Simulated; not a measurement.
# F6KAuCs2, a composed functional: a self-consistent calculation at fixed positions

Program: an electronic-structure code (development build), plane waves with its own PAW datasets. The cell is a known structure type with other elements put in, at an estimated volume. It was generated, and needn't be a real material.

## Input

Lengths are in Å, energies in eV and positions fractional. Keys for the starting density, mixing and convergence are left out.

```yaml
crystal:
  lattice:
    - [0.0, 4.56939, 4.56939]
    - [4.56939, 0.0, 4.56939]
    - [4.56939, 4.56939, 0.0]
  atoms:
    - { symbol: F, position: [0.77, 0.23, 0.23] }
    - { symbol: F, position: [0.23, 0.77, 0.23] }
    - { symbol: F, position: [0.23, 0.77, 0.77] }
    - { symbol: F, position: [0.77, 0.23, 0.77] }
    - { symbol: F, position: [0.23, 0.23, 0.77] }
    - { symbol: F, position: [0.77, 0.77, 0.23] }
    - { symbol: K, position: [0.5, 0.5, 0.5] }
    - { symbol: Au, position: [0.0, 0.0, 0.0] }
    - { symbol: Cs, position: [0.25, 0.25, 0.25] }
    - { symbol: Cs, position: [0.75, 0.75, 0.75] }
kpoints:
  mp_grid: { grid: [4, 4, 4], shift: [0.0, 0.0, 0.0] }
magnetization:
  spin_polarized: false
scf:
  occupations: { method: gaussian, width: 0.0332 }
  lower_state_search: "off"
hamiltonian:
  pseudopotentials: { kind: paw }
  xc: { exchange: rpw86, correlation: pbe }
basis:
  ecutwfc: 420
```

## Result

- Free energy: -31131.4528 eV per cell, -3113.1453 eV per atom (its zero depends on the PAW datasets)
- Energy extrapolated to zero smearing: -31131.4462 eV per cell
- Valence electrons: 88
- k-points at the start of the run: 8
- Spin: not polarised

Electrons near each atom are the smooth valence density's integral over a sphere (radii in Å: F 0.96, K 1.40, Au 1.40, Cs 1.40). The spheres may overlap, only waves up to 11 Å⁻¹ are summed, and the values aren't ionic charges.

| Atom | Electrons |
|---|---|
| F 1 | 6.67 |
| F 2 | 6.67 |
| F 3 | 6.67 |
| F 4 | 6.67 |
| F 5 | 6.67 |
| F 6 | 6.67 |
| K 7 | 7.95 |
| Au 8 | 17.80 |
| Cs 9 | 6.67 |
| Cs 10 | 6.67 |

Long-wave Fourier components of the smooth valence density, as its integral over the cell times exp(-iG·r), in electrons:

| h k l | d, Å | Re | Im |
|---|---|---|---|
| 0 0 1 | 5.276 | 13.5 | 0.00 |
| 0 1 0 | 5.276 | 13.5 | 0.00 |
| 1 0 0 | 5.276 | 13.5 | 0.00 |
| 1 1 1 | 5.276 | 13.5 | 0.00 |
| 0 1 1 | 4.569 | 24.1 | 0.00 |
| 1 0 1 | 4.569 | 24.1 | 0.00 |
| 1 1 0 | 4.569 | 24.1 | 0.00 |
| 0 1 -1 | 3.231 | 13.8 | 0.00 |
| 1 0 -1 | 3.231 | 13.8 | 0.00 |
| 1 1 2 | 3.231 | 13.8 | 0.00 |
| 1 -1 0 | 3.231 | 13.8 | 0.00 |
| 1 2 1 | 3.231 | 13.8 | 0.00 |
| 2 1 1 | 3.231 | 13.8 | 0.00 |
| 1 1 -1 | 2.755 | 4.78 | 0.00 |

This state isn't known to be the ground state.
